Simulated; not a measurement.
# Na5Fe2Sb4O2, a composed functional: a self-consistent calculation at fixed positions

Program: an electronic-structure code (development build), plane waves with its own PAW datasets. The cell is a known structure type with other elements put in, at an estimated volume. It was generated, and needn't be a real material.

## Input

Lengths are in Å, energies in eV and positions fractional. Keys for the starting density, mixing and convergence are left out.

```yaml
crystal:
  lattice:
    - [0.0, 4.41867203, 0.0]
    - [7.73238516, -2.20933652, 0.0]
    - [-0.3094749, 2.20933652, -8.08423671]
  atoms:
    - { symbol: Na, position: [0.02659, 0.3501, 0.29692] }
    - { symbol: Na, position: [0.97341, 0.6499, 0.70308] }
    - { symbol: Na, position: [0.2997, 0.94944, 0.35004] }
    - { symbol: Na, position: [0.7003, 0.05056, 0.64996] }
    - { symbol: Na, position: [0.0, 0.0, 0.0] }
    - { symbol: Fe, position: [0.26114, 0.39981, 0.87753] }
    - { symbol: Fe, position: [0.73886, 0.60019, 0.12247] }
    - { symbol: Sb, position: [0.36548, 0.72058, 0.98962] }
    - { symbol: Sb, position: [0.63452, 0.27942, 0.01038] }
    - { symbol: Sb, position: [0.39272, 0.35212, 0.56668] }
    - { symbol: Sb, position: [0.60728, 0.64788, 0.43332] }
    - { symbol: O, position: [0.1297, 0.9462, 0.6868] }
    - { symbol: O, position: [0.8703, 0.0538, 0.3132] }
kpoints:
  mp_grid: { grid: [5, 3, 3], shift: [0.0, 0.5, 0.5] }
magnetization:
  spin_polarized: false
scf:
  occupations: { method: cold, width: 0.2304 }
  lower_state_search: "off"
hamiltonian:
  pseudopotentials: { kind: paw }
  xc: { exchange: r2scan, correlation: pbesol }
basis:
  ecutwfc: 500
```

## Result

- Free energy: -43602.3034 eV per cell, -3354.0233 eV per atom (its zero depends on the PAW datasets)
- Energy extrapolated to zero smearing: -43602.3285 eV per cell
- Valence electrons: 149
- k-points at the start of the run: 23
- Spin: not polarised

Electrons near each atom are the smooth valence density's integral over a sphere (radii in Å: Na 1.40, Fe 1.40, Sb 1.40, O 0.95). The spheres may overlap, only waves up to 11 Å⁻¹ are summed, and the values aren't ionic charges.

| Atom | Electrons |
|---|---|
| Na 1 | 8.34 |
| Na 2 | 8.34 |
| Na 3 | 8.29 |
| Na 4 | 8.29 |
| Na 5 | 8.31 |
| Fe 6 | 15.54 |
| Fe 7 | 15.54 |
| Sb 8 | 13.17 |
| Sb 9 | 13.17 |
| Sb 10 | 13.19 |
| Sb 11 | 13.19 |
| O 12 | 5.49 |
| O 13 | 5.49 |

Long-wave Fourier components of the smooth valence density, as its integral over the cell times exp(-iG·r), in electrons:

| h k l | d, Å | Re | Im |
|---|---|---|---|
| 0 0 1 | 8.084 | 13.1 | 0.00 |
| 0 1 0 | 7.727 | -20.0 | 0.00 |
| 0 1 -1 | 5.696 | -16.6 | 0.00 |
| 0 1 1 | 5.482 | -3.63 | 0.00 |
| 1 -1 1 | 4.120 | -8.82 | 0.00 |
| 1 0 0 | 4.120 | -8.82 | 0.00 |
| 1 0 1 | 4.098 | 21.2 | 0.00 |
| 1 -1 0 | 4.098 | 21.2 | 0.00 |
| 0 0 2 | 4.042 | 20.0 | 0.00 |
| 0 2 0 | 3.863 | 5.05 | 0.00 |
| 0 1 -2 | 3.639 | -14.1 | 0.00 |
| 0 2 -1 | 3.539 | 0.64 | 0.00 |
| 0 1 2 | 3.527 | -4.40 | 0.00 |
| 0 2 1 | 3.435 | -19.1 | 0.00 |

This state isn't known to be the ground state.
